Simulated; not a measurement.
# C2B4Li4, a composed functional: a self-consistent calculation at fixed positions

Program: an electronic-structure code (development build), plane waves with its own PAW datasets. The cell is disordered. It was generated, and needn't be a real material.

## Input

Lengths are in Å, energies in eV and positions fractional. Keys for the starting density, mixing and convergence are left out.

```yaml
crystal:
  lattice:
    - [5.350222, -1.021078, 0.110578]
    - [0.458127, 5.24434, -0.391727]
    - [1.453436, -0.456458, 4.654445]
  atoms:
    - { symbol: C, position: [0.316522, 0.041021, 0.464438] }
    - { symbol: C, position: [0.02895, 0.509785, 0.403434] }
    - { symbol: B, position: [0.117873, 0.347217, 0.717601] }
    - { symbol: B, position: [0.374295, 0.03472, 0.025015] }
    - { symbol: B, position: [0.589635, 0.214532, 0.650864] }
    - { symbol: B, position: [0.964678, 0.088355, 0.41568] }
    - { symbol: Li, position: [0.62934, 0.747246, 0.415981] }
    - { symbol: Li, position: [0.883863, 0.81093, 0.82112] }
    - { symbol: Li, position: [0.742878, 0.270671, 0.13752] }
    - { symbol: Li, position: [0.393613, 0.574166, 0.986422] }
kpoints:
  mp_grid: { grid: [4, 4, 4], shift: [0.0, 0.0, 0.0] }
magnetization:
  spin_polarized: false
scf:
  occupations: { method: cold, width: 0.2281 }
  lower_state_search: "off"
hamiltonian:
  pseudopotentials: { kind: paw }
  xc: { exchange: rpw86, correlation: lda }
basis:
  ecutwfc: 420
```

## Result

- Free energy: -1992.1388 eV per cell, -199.2139 eV per atom (its zero depends on the PAW datasets)
- Energy extrapolated to zero smearing: -1992.1355 eV per cell
- Valence electrons: 32
- k-points at the start of the run: 36
- Spin: not polarised

Electrons near each atom are the smooth valence density's integral over a sphere (radii in Å: C 1.06, B 1.15, Li 1.40). The spheres may overlap, only waves up to 11 Å⁻¹ are summed, and the values aren't ionic charges.

| Atom | Electrons |
|---|---|
| C 1 | 3.40 |
| C 2 | 3.29 |
| B 3 | 2.35 |
| B 4 | 2.31 |
| B 5 | 2.38 |
| B 6 | 2.42 |
| Li 7 | 2.61 |
| Li 8 | 2.53 |
| Li 9 | 2.73 |
| Li 10 | 2.71 |

Long-wave Fourier components of the smooth valence density, as its integral over the cell times exp(-iG·r), in electrons:

| h k l | d, Å | Re | Im |
|---|---|---|---|
| 0 1 0 | 5.219 | 1.68 | -3.12 |
| 1 0 0 | 5.136 | 0.59 | -0.97 |
| 0 0 1 | 4.598 | -4.39 | -0.76 |
| 1 0 1 | 4.145 | -2.65 | 0.10 |
| 1 -1 0 | 3.779 | -2.13 | -0.20 |
| 0 1 -1 | 3.656 | -1.55 | 0.72 |
| 1 1 0 | 3.554 | -3.42 | -0.82 |
| 1 -1 1 | 3.510 | 0.83 | 3.36 |
| 0 1 1 | 3.275 | -1.82 | 0.54 |
| 1 1 1 | 3.033 | 1.49 | 1.49 |
| 1 0 -1 | 2.985 | -2.98 | 0.11 |
| 1 1 -1 | 2.632 | 7.65 | 3.01 |
| 2 0 1 | 2.627 | -2.04 | 4.92 |
| 0 2 0 | 2.610 | 0.23 | -1.58 |

This state isn't known to be the ground state.
